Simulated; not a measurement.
# S4Pt2Br2, a composed functional: a self-consistent calculation at fixed positions

Program: an electronic-structure code (development build), plane waves with its own PAW datasets. The cell is a known structure type with other elements put in, then strained and with its atoms displaced. It was generated, and needn't be a real material.

## Input

Lengths are in Å, energies in eV and positions fractional. Keys for the starting density, mixing and convergence are left out.

```yaml
crystal:
  lattice:
    - [1.672882, 2.906917, 0.003821]
    - [-1.68491, 2.913861, 0.014457]
    - [-0.049666, 0.049276, 15.624092]
  atoms:
    - { symbol: S, position: [0.037961, 0.894687, 0.145918] }
    - { symbol: S, position: [0.976875, 0.051872, 0.650405] }
    - { symbol: S, position: [0.069706, 0.01862, 0.346728] }
    - { symbol: S, position: [0.01714, 0.915722, 0.845804] }
    - { symbol: Pt, position: [0.99012, 0.992015, 0.509777] }
    - { symbol: Pt, position: [0.992098, 0.979753, 0.992579] }
    - { symbol: Br, position: [0.315241, 0.367077, 0.254468] }
    - { symbol: Br, position: [0.791456, 0.589639, 0.73793] }
kpoints:
  mp_grid: { grid: [6, 6, 2], shift: [0.5, 0.0, 0.5] }
magnetization:
  spin_polarized: false
scf:
  occupations: { method: fermi_dirac }
  lower_state_search: "off"
hamiltonian:
  pseudopotentials: { kind: paw }
  xc:
    exchange: { pbe: { weight: 1.0, kappa: 0.668, mu: 0.2187 } }
    correlation: lda
basis:
  ecutwfc: 420
```

## Result

- Free energy: -34514.2593 eV per cell, -4314.2824 eV per atom (its zero depends on the PAW datasets)
- Energy extrapolated to zero smearing: -34514.1576 eV per cell
- Valence electrons: 74
- k-points at the start of the run: 36
- Spin: not polarised

Electrons near each atom are the smooth valence density's integral over a sphere (radii in Å: S 1.32, Pt 1.40, Br 1.40). The spheres may overlap, only waves up to 11 Å⁻¹ are summed, and the values aren't ionic charges.

| Atom | Electrons |
|---|---|
| S 1 | 5.36 |
| S 2 | 5.79 |
| S 3 | 5.42 |
| S 4 | 5.42 |
| Pt 5 | 16.81 |
| Pt 6 | 16.76 |
| Br 7 | 6.39 |
| Br 8 | 6.54 |

Long-wave Fourier components of the smooth valence density, as its integral over the cell times exp(-iG·r), in electrons:

| h k l | d, Å | Re | Im |
|---|---|---|---|
| 0 0 1 | 15.624 | -0.57 | 2.00 |
| 0 0 2 | 7.812 | 14.3 | -1.29 |
| 0 0 3 | 5.208 | 1.67 | 4.54 |
| 0 0 4 | 3.906 | 21.9 | -0.86 |
| 0 0 5 | 3.125 | -1.60 | 5.90 |
| 0 1 0 | 2.914 | 25.9 | 3.00 |
| 1 1 0 | 2.910 | 26.8 | 3.83 |
| 1 0 0 | 2.903 | 29.9 | -0.25 |
| 0 1 1 | 2.869 | -3.03 | 3.74 |
| 1 1 1 | 2.864 | 3.18 | 3.54 |
| 0 1 -1 | 2.860 | 2.52 | 2.18 |
| 1 1 -1 | 2.858 | -3.06 | 2.22 |
| 1 0 -1 | 2.856 | 6.13 | -3.33 |
| 1 0 1 | 2.853 | -5.82 | 2.60 |

This state isn't known to be the ground state.
